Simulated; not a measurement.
# H4Ba2Ga4, PBE: a self-consistent calculation at fixed positions

Program: an electronic-structure code (development build), plane waves with its own PAW datasets. The cell is strained, with displaced atoms. It was generated, and needn't be a real material.

## Input

Lengths are in Å, energies in eV and positions fractional. Keys for the starting density, mixing and convergence are left out.

```yaml
crystal:
  lattice:
    - [6.72431, 3.845978, 0.000463]
    - [-2.249949, 3.860722, -0.005574]
    - [0.003265, -0.005078, 4.826475]
  atoms:
    - { symbol: H, position: [0.166391, 0.494648, 0.12145] }
    - { symbol: H, position: [0.669056, 0.996319, 0.124798] }
    - { symbol: H, position: [0.335376, 0.995082, 0.868761] }
    - { symbol: H, position: [0.839891, 0.525684, 0.870027] }
    - { symbol: Ba, position: [0.993683, 0.99617, 0.999416] }
    - { symbol: Ba, position: [0.495861, 0.499004, 0.996255] }
    - { symbol: Ga, position: [0.169934, 0.497334, 0.469406] }
    - { symbol: Ga, position: [0.665255, 0.996607, 0.475587] }
    - { symbol: Ga, position: [0.332896, 0.992241, 0.531724] }
    - { symbol: Ga, position: [0.835242, 0.496231, 0.530355] }
kpoints:
  mp_grid: { grid: [3, 4, 4], shift: [0.0, 0.0, 0.0] }
magnetization:
  spin_polarized: false
scf:
  occupations: { method: fermi_dirac }
  lower_state_search: "off"
hamiltonian:
  pseudopotentials: { kind: paw }
  xc: pbe
basis:
  ecutwfc: 420
```

## Result

- Free energy: -27098.9836 eV per cell, -2709.8984 eV per atom (its zero depends on the PAW datasets)
- Energy extrapolated to zero smearing: -27098.9718 eV per cell
- Valence electrons: 76
- k-points at the start of the run: 26
- Spin: not polarised

Electrons near each atom are the smooth valence density's integral over a sphere (radii in Å: H 0.66, Ba 1.40, Ga 1.40). The spheres may overlap, only waves up to 11 Å⁻¹ are summed, and the values aren't ionic charges.

| Atom | Electrons |
|---|---|
| H 1 | 0.67 |
| H 2 | 0.67 |
| H 3 | 0.69 |
| H 4 | 0.69 |
| Ba 5 | 7.38 |
| Ba 6 | 7.37 |
| Ga 7 | 12.21 |
| Ga 8 | 12.20 |
| Ga 9 | 12.26 |
| Ga 10 | 12.23 |

Long-wave Fourier components of the smooth valence density, as its integral over the cell times exp(-iG·r), in electrons:

| h k l | d, Å | Re | Im |
|---|---|---|---|
| 1 0 0 | 7.746 | -0.12 | -0.16 |
| 0 0 1 | 4.827 | -28.7 | 0.71 |
| 0 1 0 | 4.468 | 0.00 | 0.59 |
| 1 0 1 | 4.097 | -0.06 | -0.05 |
| 1 0 -1 | 4.096 | 0.45 | 0.48 |
| 1 -1 0 | 3.884 | -12.3 | 0.87 |
| 2 0 0 | 3.873 | -12.2 | 0.94 |
| 1 1 0 | 3.857 | -12.0 | 0.10 |
| 0 1 -1 | 3.283 | 0.11 | -0.48 |
| 0 1 1 | 3.275 | -0.20 | 0.25 |
| 1 -1 1 | 3.029 | 31.8 | -0.81 |
| 1 -1 -1 | 3.023 | 16.6 | -0.16 |
| 2 0 1 | 3.021 | 16.3 | 0.30 |
| 2 0 -1 | 3.021 | 31.5 | 0.30 |

This state isn't known to be the ground state.
